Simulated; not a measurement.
# BiSi, PBE: a self-consistent calculation at fixed positions

Program: an electronic-structure code (development build), plane waves with its own PAW datasets. The cell is a known structure type with other elements put in, at an estimated volume. It was generated, and needn't be a real material.

## Input

Lengths are in Å, energies in eV and positions fractional. Keys for the starting density, mixing and convergence are left out.

```yaml
crystal:
  lattice:
    - [0.0, 2.923691, 2.923691]
    - [2.923691, 0.0, 2.923691]
    - [2.923691, 2.923691, 0.0]
  atoms:
    - { symbol: Bi, position: [0.0, 0.0, 0.0] }
    - { symbol: Si, position: [0.5, 0.5, 0.5] }
kpoints:
  mp_grid: { grid: [5, 5, 5], shift: [0.0, 0.0, 0.0] }
magnetization:
  spin_polarized: false
scf:
  occupations: { method: fermi_dirac, width: 0.128 }
  lower_state_search: "off"
hamiltonian:
  pseudopotentials: { kind: paw }
  xc: pbe
basis:
  ecutwfc: 420
```

## Result

- Free energy: -13031.4952 eV per cell, -6515.7476 eV per atom (its zero depends on the PAW datasets)
- Energy extrapolated to zero smearing: -13031.4665 eV per cell
- Valence electrons: 19
- k-points at the start of the run: 10
- Spin: not polarised

Electrons near each atom are the smooth valence density's integral over a sphere (radii in Å: Bi 1.40, Si 1.40). The spheres may overlap, only waves up to 11 Å⁻¹ are summed, and the values aren't ionic charges.

| Atom | Electrons |
|---|---|
| Bi 1 | 12.84 |
| Si 2 | 3.06 |

Long-wave Fourier components of the smooth valence density, as its integral over the cell times exp(-iG·r), in electrons:

| h k l | d, Å | Re | Im |
|---|---|---|---|
| 0 0 1 | 3.376 | 7.45 | 0.00 |
| 0 1 0 | 3.376 | 7.45 | 0.00 |
| 1 0 0 | 3.376 | 7.45 | 0.00 |
| 1 1 1 | 3.376 | 7.45 | 0.00 |
| 0 1 1 | 2.924 | 8.59 | 0.00 |
| 1 0 1 | 2.924 | 8.59 | 0.00 |
| 1 1 0 | 2.924 | 8.59 | 0.00 |
| 1 2 1 | 2.067 | 4.70 | 0.00 |
| 2 1 1 | 2.067 | 4.70 | 0.00 |
| 0 1 -1 | 2.067 | 4.70 | 0.00 |
| 1 0 -1 | 2.067 | 4.70 | 0.00 |
| 1 1 2 | 2.067 | 4.70 | 0.00 |
| 1 -1 0 | 2.067 | 4.70 | 0.00 |
| 1 1 -1 | 1.763 | 3.49 | 0.00 |

This state isn't known to be the ground state.
